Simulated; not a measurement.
# Pb6Tb2, PBEsol with spin-orbit coupling: a self-consistent calculation at fixed positions

Program: an electronic-structure code (development build), plane waves with its own PAW datasets. The cell matches entry 1522522 of the Crystallography Open Database, at 1.018 times its volume per atom.

## Input

Lengths are in Å, energies in eV and positions fractional. Keys for the starting density, mixing and convergence are left out.

```yaml
crystal:
  lattice:
    - [4.843318, 4.843318, 0.0]
    - [0.0, 4.843318, 4.843318]
    - [4.843318, 0.0, 4.843318]
  atoms:
    - { symbol: Pb, position: [0.0, 0.5, 0.0] }
    - { symbol: Pb, position: [0.5, 0.0, 0.5] }
    - { symbol: Pb, position: [0.0, 0.0, 0.5] }
    - { symbol: Pb, position: [0.5, 0.5, 0.0] }
    - { symbol: Pb, position: [0.0, 0.5, 0.5] }
    - { symbol: Pb, position: [0.5, 0.0, 0.0] }
    - { symbol: Tb, position: [0.0, 0.0, 0.0], spin: 6, spin_axis: [0.70711, 0.0, 0.70711] }
    - { symbol: Tb, position: [0.5, 0.5, 0.5], spin: 6, spin_axis: [0.70711, 0.0, 0.70711] }
kpoints:
  mp_grid: { grid: [3, 3, 3], shift: [0.0, 0.0, 0.0] }
magnetization:
  noncollinear: true
  spin_orbit: true
scf:
  occupations: { method: fermi_dirac }
hamiltonian:
  pseudopotentials: { kind: paw_fr }
  xc: pbesol
basis:
  ecutwfc: 420
```

## Result

- Free energy: -90456.0785 eV per cell, -11307.0098 eV per atom (its zero depends on the PAW datasets)
- Energy extrapolated to zero smearing: -90455.8258 eV per cell
- Valence electrons: 122
- k-points at the start of the run: 8
- Spin: spinor wavefunctions
- Total spin moment of the cell: about (8.0, 0.0, 8.0) μB

Electrons near each atom are the smooth valence density's integral over a sphere (radii in Å: Pb 1.40, Tb 1.40). The spheres may overlap, only waves up to 11 Å⁻¹ are summed, and the values aren't ionic charges. The spin moments are the program's own, under a smooth weight round each atom that overlaps its neighbours', so an atom can show some of a neighbour's spin and they needn't add up to the total.

| Atom | Electrons | Spin moment (x, y, z), μB |
|---|---|---|
| Pb 1 | 12.09 | -0.01, 0.00, -0.01 |
| Pb 2 | 12.09 | -0.01, 0.00, -0.01 |
| Pb 3 | 12.09 | -0.01, 0.00, -0.01 |
| Pb 4 | 12.09 | -0.01, 0.00, -0.01 |
| Pb 5 | 12.09 | -0.01, 0.00, -0.01 |
| Pb 6 | 12.09 | -0.01, 0.00, -0.01 |
| Tb 7 | 16.70 | 3.84, 0.00, 3.84 |
| Tb 8 | 16.70 | 3.84, 0.00, 3.84 |

Long-wave Fourier components of the smooth valence density, as its integral over the cell times exp(-iG·r), in electrons:

| h k l | d, Å | Re | Im |
|---|---|---|---|
| 0 1 1 | 4.843 | 8.83 | 0.00 |
| 1 0 1 | 4.843 | 8.83 | 0.00 |
| 1 1 0 | 4.843 | 8.82 | 0.00 |
| 0 1 -1 | 3.425 | 8.13 | 0.00 |
| 1 0 -1 | 3.425 | 8.13 | 0.00 |
| 1 1 2 | 3.425 | 8.14 | 0.00 |
| 1 2 1 | 3.425 | 8.13 | 0.00 |
| 1 -1 0 | 3.425 | 8.13 | 0.00 |
| 2 1 1 | 3.425 | 8.13 | 0.00 |
| 0 0 2 | 2.796 | 63.3 | 0.00 |
| 0 2 0 | 2.796 | 63.3 | 0.00 |
| 2 0 0 | 2.796 | 63.3 | 0.00 |
| 2 2 2 | 2.796 | 63.3 | 0.00 |
| 0 2 2 | 2.422 | 53.5 | 0.00 |

This state isn't known to be the ground state. An open f shell has many self-consistent states, and a run often ends in a higher one.
